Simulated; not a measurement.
# Ir2CSiBCe, PBE: a self-consistent calculation at fixed positions

Program: an electronic-structure code (development build), plane waves with its own PAW datasets. The cell is a crystal's, with a point defect. It was generated, and needn't be a real material.

## Input

Lengths are in Å, energies in eV and positions fractional. Keys for the starting density, mixing and convergence are left out.

```yaml
crystal:
  lattice:
    - [-0.034553, 4.024531, -0.011188]
    - [4.00725, -0.034553, -0.004678]
    - [1.992642, 2.010042, -5.381144]
  atoms:
    - { symbol: Ir, position: [0.807721, 0.249226, 0.469712] }
    - { symbol: Ir, position: [0.182708, 0.709898, 0.523564] }
    - { symbol: C, position: [0.006408, 0.94988, 0.016291] }
    - { symbol: Si, position: [0.158297, 0.137572, 0.680855] }
    - { symbol: B, position: [0.846814, 0.8021, 0.287707] }
    - { symbol: Ce, position: [0.472663, 0.50471, 0.022344] }
kpoints:
  mp_grid: { grid: [5, 5, 4], shift: [0.5, 0.0, 0.0] }
magnetization:
  spin_polarized: true
scf:
  occupations: { method: fermi_dirac }
hamiltonian:
  pseudopotentials: { kind: paw }
  xc: pbe
basis:
  ecutwfc: 420
```

## Result

- Free energy: -31490.6723 eV per cell, -5248.4454 eV per atom (its zero depends on the PAW datasets)
- Energy extrapolated to zero smearing: -31490.5794 eV per cell
- Valence electrons: 57
- k-points at the start of the run: 51
- Spin: collinear
- Total spin moment of the cell: about 0.6 μB

Electrons near each atom are the smooth valence density's integral over a sphere (radii in Å: Ir 1.40, C 1.06, Si 1.40, B 1.15, Ce 1.40). The spheres may overlap, only waves up to 11 Å⁻¹ are summed, and the values aren't ionic charges. The spin moments are the program's own, from other spheres that don't overlap.

| Atom | Electrons | Spin moment, μB |
|---|---|---|
| Ir 1 | 16.48 | -0.01 |
| Ir 2 | 16.52 | -0.01 |
| C 3 | 4.10 | -0.01 |
| Si 4 | 5.25 | 0.00 |
| B 5 | 3.44 | 0.00 |
| Ce 6 | 9.30 | 0.52 |

Long-wave Fourier components of the smooth valence density, as its integral over the cell times exp(-iG·r), in electrons:

| h k l | d, Å | Re | Im |
|---|---|---|---|
| 0 0 1 | 5.373 | -17.9 | -1.93 |
| 1 0 1 | 3.776 | -6.57 | -0.69 |
| 1 0 0 | 3.762 | 8.01 | -0.99 |
| 0 1 1 | 3.757 | -2.12 | 2.22 |
| 0 1 0 | 3.751 | -4.70 | 1.10 |
| 1 -1 0 | 2.864 | -9.79 | 1.39 |
| 1 1 1 | 2.815 | -8.93 | -2.06 |
| 0 0 2 | 2.687 | 20.7 | -0.96 |
| 1 0 2 | 2.683 | -2.37 | -0.53 |
| 0 1 2 | 2.674 | 0.81 | 1.17 |
| 1 0 -1 | 2.668 | -12.5 | -0.75 |
| 0 1 -1 | 2.667 | 1.58 | 0.97 |
| 1 -1 1 | 2.530 | 20.6 | -2.28 |
| 1 -1 -1 | 2.525 | 19.4 | -0.68 |

This state isn't known to be the ground state. An open f shell has many self-consistent states, and a run often ends in a higher one.
